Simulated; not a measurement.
# Ni2Ti2O6, PBE +U: a self-consistent calculation at fixed positions

Program: an electronic-structure code (development build), plane waves with its own PAW datasets. The cell is a known structure type with other elements put in, at an estimated volume. It was generated, and needn't be a real material.

## Input

Lengths are in Å, energies in eV and positions fractional. Keys for the starting density, mixing and convergence are left out.

```yaml
crystal:
  lattice:
    - [2.49517231, 4.32176049, 0.0]
    - [-2.49517231, 4.32176049, 0.0]
    - [0.0, -2.88117366, 4.62327896]
  atoms:
    - { symbol: Ni, position: [0.36002, 0.36002, 0.08006], spin: 2.0 }
    - { symbol: Ni, position: [0.63998, 0.63998, 0.91994], spin: 2.0 }
    - { symbol: Ti, position: [0.14758, 0.14758, 0.44274], spin: 1.0 }
    - { symbol: Ti, position: [0.85242, 0.85242, 0.55726], spin: 1.0 }
    - { symbol: O, position: [0.56283, 0.95603, 0.73179] }
    - { symbol: O, position: [0.21293, 0.56283, 0.73179] }
    - { symbol: O, position: [0.95603, 0.21293, 0.73179] }
    - { symbol: O, position: [0.43717, 0.04397, 0.26821] }
    - { symbol: O, position: [0.78707, 0.43717, 0.26821] }
    - { symbol: O, position: [0.04397, 0.78707, 0.26821] }
kpoints:
  mp_grid: { grid: [4, 4, 4], shift: [0.0, 0.0, 0.0] }
magnetization:
  spin_polarized: true
scf:
  occupations: { method: cold, width: 0.2321 }
hamiltonian:
  pseudopotentials: { kind: paw }
  xc: pbe
  hubbard:
    projectors: all-electron-ortho-atomic
    sites:
      - { species: Ni, l: d, u: 6.95, j: 0.67 }
      - { species: Ti, l: d, u: 4.9, j: 0.94 }
basis:
  ecutwfc: 420
```

## Result

- Free energy: -20080.2230 eV per cell, -2008.0223 eV per atom (its zero depends on the PAW datasets)
- Energy extrapolated to zero smearing: -20080.2230 eV per cell
- Valence electrons: 96
- k-points at the start of the run: 36 (the crystal's symmetry wasn't imposed)
- Spin: collinear
- Total spin moment of the cell: about 4.0 μB

Electrons near each atom are the smooth valence density's integral over a sphere (radii in Å: Ni 1.38, Ti 1.40, O 0.95). The spheres may overlap, only waves up to 11 Å⁻¹ are summed, and the values aren't ionic charges. The spin moments are the program's own, from other spheres that don't overlap.

| Atom | Electrons | Spin moment, μB |
|---|---|---|
| Ni 1 | 17.36 | 1.73 |
| Ni 2 | 17.36 | 1.73 |
| Ti 3 | 12.52 | 0.03 |
| Ti 4 | 12.52 | 0.03 |
| O 5 | 5.82 | 0.04 |
| O 6 | 5.82 | 0.04 |
| O 7 | 5.82 | 0.04 |
| O 8 | 5.82 | 0.04 |
| O 9 | 5.82 | 0.04 |
| O 10 | 5.82 | 0.04 |

Long-wave Fourier components of the smooth valence density, as its integral over the cell times exp(-iG·r), in electrons:

| h k l | d, Å | Re | Im |
|---|---|---|---|
| 0 0 1 | 4.623 | 6.30 | 0.00 |
| 0 1 0 | 4.126 | -5.93 | 0.00 |
| 1 0 0 | 4.126 | -5.93 | 0.00 |
| 1 1 -1 | 4.126 | -5.93 | 0.00 |
| 0 1 -1 | 3.668 | -13.4 | 0.00 |
| 1 0 -1 | 3.668 | -13.4 | 0.00 |
| 1 1 0 | 3.668 | -13.4 | 0.00 |
| 0 1 1 | 2.705 | -32.4 | 0.00 |
| 1 0 1 | 2.705 | -32.4 | 0.00 |
| 1 1 -2 | 2.705 | -32.4 | 0.00 |
| 1 -1 0 | 2.495 | 25.4 | 0.00 |
| 1 2 -1 | 2.495 | 25.4 | 0.00 |
| 2 1 -1 | 2.495 | 25.4 | 0.00 |
| 0 1 -2 | 2.334 | 4.97 | 0.00 |

This state isn't known to be the ground state.
